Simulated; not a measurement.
# P6AgBa2, PBE: a self-consistent calculation at fixed positions

Program: an electronic-structure code (development build), plane waves with its own PAW datasets. The cell is a crystal's, with a point defect. It was generated, and needn't be a real material.

## Input

Lengths are in Å, energies in eV and positions fractional. Keys for the starting density, mixing and convergence are left out.

```yaml
crystal:
  lattice:
    - [0.108709, 4.773079, 4.792085]
    - [4.90297, 0.057873, 4.84292]
    - [4.823273, 4.744218, 0.13757]
  atoms:
    - { symbol: P, position: [0.737888, 0.262471, 0.233554] }
    - { symbol: P, position: [0.276467, 0.767104, 0.221686] }
    - { symbol: P, position: [0.231911, 0.758587, 0.756353] }
    - { symbol: P, position: [0.753139, 0.22553, 0.787792] }
    - { symbol: P, position: [0.247215, 0.257815, 0.760603] }
    - { symbol: P, position: [0.756486, 0.77357, 0.216983] }
    - { symbol: Ag, position: [0.980235, 0.971681, 0.034677] }
    - { symbol: Ba, position: [0.295249, 0.193152, 0.264564] }
    - { symbol: Ba, position: [0.761917, 0.746662, 0.726491] }
kpoints:
  mp_grid: { grid: [4, 3, 4], shift: [0.5, 0.0, 0.0] }
magnetization:
  spin_polarized: false
scf:
  occupations: { method: fermi_dirac }
  lower_state_search: "off"
hamiltonian:
  pseudopotentials: { kind: paw }
  xc: pbe
basis:
  ecutwfc: 420
```

## Result

- Free energy: -24020.1903 eV per cell, -2668.9100 eV per atom (its zero depends on the PAW datasets)
- Energy extrapolated to zero smearing: -24020.0786 eV per cell
- Valence electrons: 69
- k-points at the start of the run: 24
- Spin: not polarised

Electrons near each atom are the smooth valence density's integral over a sphere (radii in Å: P 1.39, Ag 1.40, Ba 1.40). The spheres may overlap, only waves up to 11 Å⁻¹ are summed, and the values aren't ionic charges.

| Atom | Electrons |
|---|---|
| P 1 | 4.19 |
| P 2 | 4.23 |
| P 3 | 4.21 |
| P 4 | 4.31 |
| P 5 | 4.04 |
| P 6 | 4.79 |
| Ag 7 | 18.99 |
| Ba 8 | 7.44 |
| Ba 9 | 7.39 |

Long-wave Fourier components of the smooth valence density, as its integral over the cell times exp(-iG·r), in electrons:

| h k l | d, Å | Re | Im |
|---|---|---|---|
| 1 1 1 | 5.615 | 17.2 | 1.47 |
| 0 1 0 | 5.524 | 19.8 | 3.36 |
| 1 0 0 | 5.449 | 14.7 | 2.33 |
| 0 0 1 | 5.404 | 17.4 | -3.58 |
| 0 1 1 | 4.806 | 10.2 | -3.36 |
| 1 1 0 | 4.745 | 9.20 | 5.04 |
| 1 0 1 | 4.729 | 10.4 | 2.40 |
| 1 2 1 | 3.445 | 17.0 | 5.80 |
| 2 1 1 | 3.381 | 16.9 | 3.37 |
| 1 1 2 | 3.380 | 17.2 | -0.99 |
| 1 -1 0 | 3.361 | 16.5 | -3.44 |
| 0 1 -1 | 3.320 | 15.9 | 6.53 |
| 1 0 -1 | 3.312 | 16.0 | 2.66 |
| 1 2 2 | 2.932 | 11.7 | 0.60 |

This state isn't known to be the ground state.
